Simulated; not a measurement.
# Pt4P8, PBE: a self-consistent calculation at fixed positions

Program: an electronic-structure code (development build), plane waves with its own PAW datasets. The cell matches entry 9015002 of the Crystallography Open Database, at 1.047 times its volume per atom.

## Input

Lengths are in Å, energies in eV and positions fractional. Keys for the starting density, mixing and convergence are left out.

```yaml
crystal:
  lattice:
    - [5.783486, 0.0, 0.0]
    - [0.0, 5.783486, 0.0]
    - [0.0, 0.0, 5.783486]
  atoms:
    - { symbol: Pt, position: [0.0, 0.0, 0.0] }
    - { symbol: Pt, position: [0.5, 0.0, 0.5] }
    - { symbol: Pt, position: [0.5, 0.5, 0.0] }
    - { symbol: Pt, position: [0.0, 0.5, 0.5] }
    - { symbol: P, position: [0.394, 0.394, 0.394] }
    - { symbol: P, position: [0.106, 0.606, 0.894] }
    - { symbol: P, position: [0.894, 0.106, 0.606] }
    - { symbol: P, position: [0.606, 0.894, 0.106] }
    - { symbol: P, position: [0.606, 0.606, 0.606] }
    - { symbol: P, position: [0.894, 0.394, 0.106] }
    - { symbol: P, position: [0.106, 0.894, 0.394] }
    - { symbol: P, position: [0.394, 0.106, 0.894] }
kpoints:
  mp_grid: { grid: [3, 3, 3], shift: [0.0, 0.0, 0.0] }
magnetization:
  spin_polarized: false
scf:
  occupations: { method: fermi_dirac }
  lower_state_search: "off"
hamiltonian:
  pseudopotentials: { kind: paw }
  xc: pbe
basis:
  ecutwfc: 420
```

## Result

- Free energy: -56145.9422 eV per cell, -4678.8285 eV per atom (its zero depends on the PAW datasets)
- Energy extrapolated to zero smearing: -56145.9411 eV per cell
- Valence electrons: 112
- k-points at the start of the run: 4
- Spin: not polarised

Electrons near each atom are the smooth valence density's integral over a sphere (radii in Å: Pt 1.40, P 1.39). The spheres may overlap, only waves up to 11 Å⁻¹ are summed, and the values aren't ionic charges.

| Atom | Electrons |
|---|---|
| Pt 1 | 17.27 |
| Pt 2 | 17.27 |
| Pt 3 | 17.27 |
| Pt 4 | 17.27 |
| P 5 | 4.91 |
| P 6 | 4.91 |
| P 7 | 4.91 |
| P 8 | 4.91 |
| P 9 | 4.91 |
| P 10 | 4.91 |
| P 11 | 4.91 |
| P 12 | 4.91 |

Long-wave Fourier components of the smooth valence density, as the integral over the cell of the density times exp(-iG·r), in electrons:

| h k l | d, Å | Re | Im |
|---|---|---|---|
| 1 1 1 | 3.339 | 39.0 | 0.00 |
| 1 1 -1 | 3.339 | 39.0 | 0.00 |
| 1 -1 1 | 3.339 | 39.0 | 0.00 |
| 1 -1 -1 | 3.339 | 39.0 | 0.00 |
| 0 0 2 | 2.892 | 44.9 | 0.00 |
| 0 2 0 | 2.892 | 44.9 | 0.00 |
| 2 0 0 | 2.892 | 44.9 | 0.00 |
| 0 2 1 | 2.587 | 5.57 | 0.00 |
| 0 2 -1 | 2.587 | -5.57 | 0.00 |
| 1 0 2 | 2.587 | 5.57 | 0.00 |
| 1 0 -2 | 2.587 | -5.57 | 0.00 |
| 2 1 0 | 2.587 | 5.57 | 0.00 |
| 2 -1 0 | 2.587 | -5.57 | 0.00 |
| 1 1 2 | 2.361 | -3.20 | 0.00 |

This state isn't known to be the ground state.
